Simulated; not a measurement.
# Se2PrRb, PBE: a self-consistent calculation at fixed positions

Program: an electronic-structure code (development build), plane waves with its own PAW datasets. The cell matches entry 4318771 of the Crystallography Open Database, at 1.032 times its volume per atom.

## Input

Lengths are in Å, energies in eV and positions fractional. Keys for the starting density, mixing and convergence are left out.

```yaml
crystal:
  lattice:
    - [4.399095, 0.0, 0.0]
    - [-2.199547, 3.809729, 0.0]
    - [-2.199547, 1.26991, 7.969594]
  atoms:
    - { symbol: Se, position: [0.23421, 0.76579, 0.70263] }
    - { symbol: Se, position: [0.76579, 0.23421, 0.29737] }
    - { symbol: Pr, position: [0.5, 0.5, 0.5] }
    - { symbol: Rb, position: [0.0, 0.0, 0.0] }
kpoints:
  mp_grid: { grid: [5, 5, 3], shift: [0.0, 0.0, 0.5] }
magnetization:
  spin_polarized: false
scf:
  occupations: { method: fermi_dirac }
  lower_state_search: "off"
hamiltonian:
  pseudopotentials: { kind: paw }
  xc: pbe
basis:
  ecutwfc: 420
```

## Result

- Free energy: -21146.3361 eV per cell, -5286.5840 eV per atom (its zero depends on the PAW datasets)
- Energy extrapolated to zero smearing: -21146.0731 eV per cell
- Valence electrons: 54
- k-points at the start of the run: 24
- Spin: not polarised

Electrons near each atom are the smooth valence density's integral over a sphere (radii in Å: Se 1.40, Pr 1.40, Rb 1.40). The spheres may overlap, only waves up to 11 Å⁻¹ are summed, and the values aren't ionic charges.

| Atom | Electrons |
|---|---|
| Se 1 | 15.07 |
| Se 2 | 15.07 |
| Pr 3 | 10.34 |
| Rb 4 | 7.49 |

Long-wave Fourier components of the smooth valence density, as its integral over the cell times exp(-iG·r), in electrons:

| h k l | d, Å | Re | Im |
|---|---|---|---|
| 0 0 1 | 7.970 | -12.3 | 0.00 |
| 0 0 2 | 3.985 | -7.96 | 0.00 |
| 1 -1 -1 | 3.762 | 0.55 | 0.00 |
| 0 1 0 | 3.762 | 0.55 | 0.00 |
| 1 0 0 | 3.762 | 0.55 | 0.00 |
| 1 0 -1 | 3.630 | -11.8 | 0.00 |
| 1 -1 0 | 3.630 | -11.8 | 0.00 |
| 0 1 1 | 3.630 | -11.8 | 0.00 |
| 0 1 -1 | 3.213 | 31.8 | 0.00 |
| 1 0 1 | 3.213 | 31.8 | 0.00 |
| 1 -1 -2 | 3.213 | 31.8 | 0.00 |
| 0 1 2 | 2.980 | 8.93 | 0.00 |
| 1 0 -2 | 2.980 | 8.93 | 0.00 |
| 1 -1 1 | 2.980 | 8.93 | 0.00 |

This state isn't known to be the ground state.
